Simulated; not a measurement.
# Mo6C10, a composed functional: a self-consistent calculation at fixed positions

Program: an electronic-structure code (development build), plane waves with its own PAW datasets. The cell is a known structure type with other elements put in, at an estimated volume. It was generated, and needn't be a real material.

## Input

Lengths are in Å, energies in eV and positions fractional. Keys for the starting density, mixing and convergence are left out.

```yaml
crystal:
  lattice:
    - [2.784954, 0.0, 0.0]
    - [1.392477, -3.441783, 0.0]
    - [0.0, 0.0, -14.203948]
  atoms:
    - { symbol: Mo, position: [0.29644, 0.40712, 0.89682] }
    - { symbol: Mo, position: [0.70356, 0.59288, 0.39682] }
    - { symbol: Mo, position: [0.70356, 0.59288, 0.10318] }
    - { symbol: Mo, position: [0.29644, 0.40712, 0.60318] }
    - { symbol: Mo, position: [0.01064, 0.97872, 0.75] }
    - { symbol: Mo, position: [0.98936, 0.02128, 0.25] }
    - { symbol: C, position: [0.0985, 0.803, 0.4922] }
    - { symbol: C, position: [0.9015, 0.197, 0.9922] }
    - { symbol: C, position: [0.9015, 0.197, 0.5078] }
    - { symbol: C, position: [0.0985, 0.803, 0.0078] }
    - { symbol: C, position: [0.5745, 0.851, 0.8554] }
    - { symbol: C, position: [0.4255, 0.149, 0.3554] }
    - { symbol: C, position: [0.4255, 0.149, 0.1446] }
    - { symbol: C, position: [0.5745, 0.851, 0.6446] }
    - { symbol: C, position: [0.2955, 0.409, 0.75] }
    - { symbol: C, position: [0.7045, 0.591, 0.25] }
kpoints:
  mp_grid: { grid: [7, 5, 2], shift: [0.0, 0.5, 0.0] }
magnetization:
  spin_polarized: false
scf:
  occupations: { method: fermi_dirac, width: 0.0189 }
  lower_state_search: "off"
hamiltonian:
  pseudopotentials: { kind: paw }
  xc: { exchange: rpbe, correlation: lda }
basis:
  ecutwfc: 420
```

## Result

- Free energy: -32611.3796 eV per cell, -2038.2112 eV per atom (its zero depends on the PAW datasets)
- Energy extrapolated to zero smearing: -32611.3774 eV per cell
- Valence electrons: 124
- k-points at the start of the run: 36
- Spin: not polarised

Electrons near each atom are the smooth valence density's integral over a sphere (radii in Å: Mo 1.40, C 1.06). The spheres may overlap, only waves up to 11 Å⁻¹ are summed, and the values aren't ionic charges.

| Atom | Electrons |
|---|---|
| Mo 1 | 13.73 |
| Mo 2 | 13.73 |
| Mo 3 | 13.73 |
| Mo 4 | 13.73 |
| Mo 5 | 14.01 |
| Mo 6 | 14.01 |
| C 7 | 4.47 |
| C 8 | 4.47 |
| C 9 | 4.47 |
| C 10 | 4.47 |
| C 11 | 4.19 |
| C 12 | 4.19 |
| C 13 | 4.19 |
| C 14 | 4.19 |
| C 15 | 4.36 |
| C 16 | 4.36 |

Long-wave Fourier components of the smooth valence density, as its integral over the cell times exp(-iG·r), in electrons:

| h k l | d, Å | Re | Im |
|---|---|---|---|
| 0 0 2 | 7.102 | -7.74 | 0.00 |
| 0 0 4 | 3.551 | -6.14 | 0.00 |
| 0 1 0 | 3.442 | -6.54 | 0.00 |
| 0 1 1 | 3.345 | 5.78 | 0.00 |
| 0 1 -1 | 3.345 | -5.78 | 0.00 |
| 0 1 2 | 3.097 | -17.1 | 0.00 |
| 0 1 -2 | 3.097 | -17.1 | 0.00 |
| 0 1 3 | 2.784 | 12.5 | 0.00 |
| 0 1 -3 | 2.784 | -12.5 | 0.00 |
| 1 0 0 | 2.582 | 3.62 | 0.00 |
| 1 1 0 | 2.582 | 3.62 | 0.00 |
| 1 0 1 | 2.540 | 16.4 | 0.00 |
| 1 0 -1 | 2.540 | -16.4 | 0.00 |
| 1 1 1 | 2.540 | -16.4 | 0.00 |

This state isn't known to be the ground state.
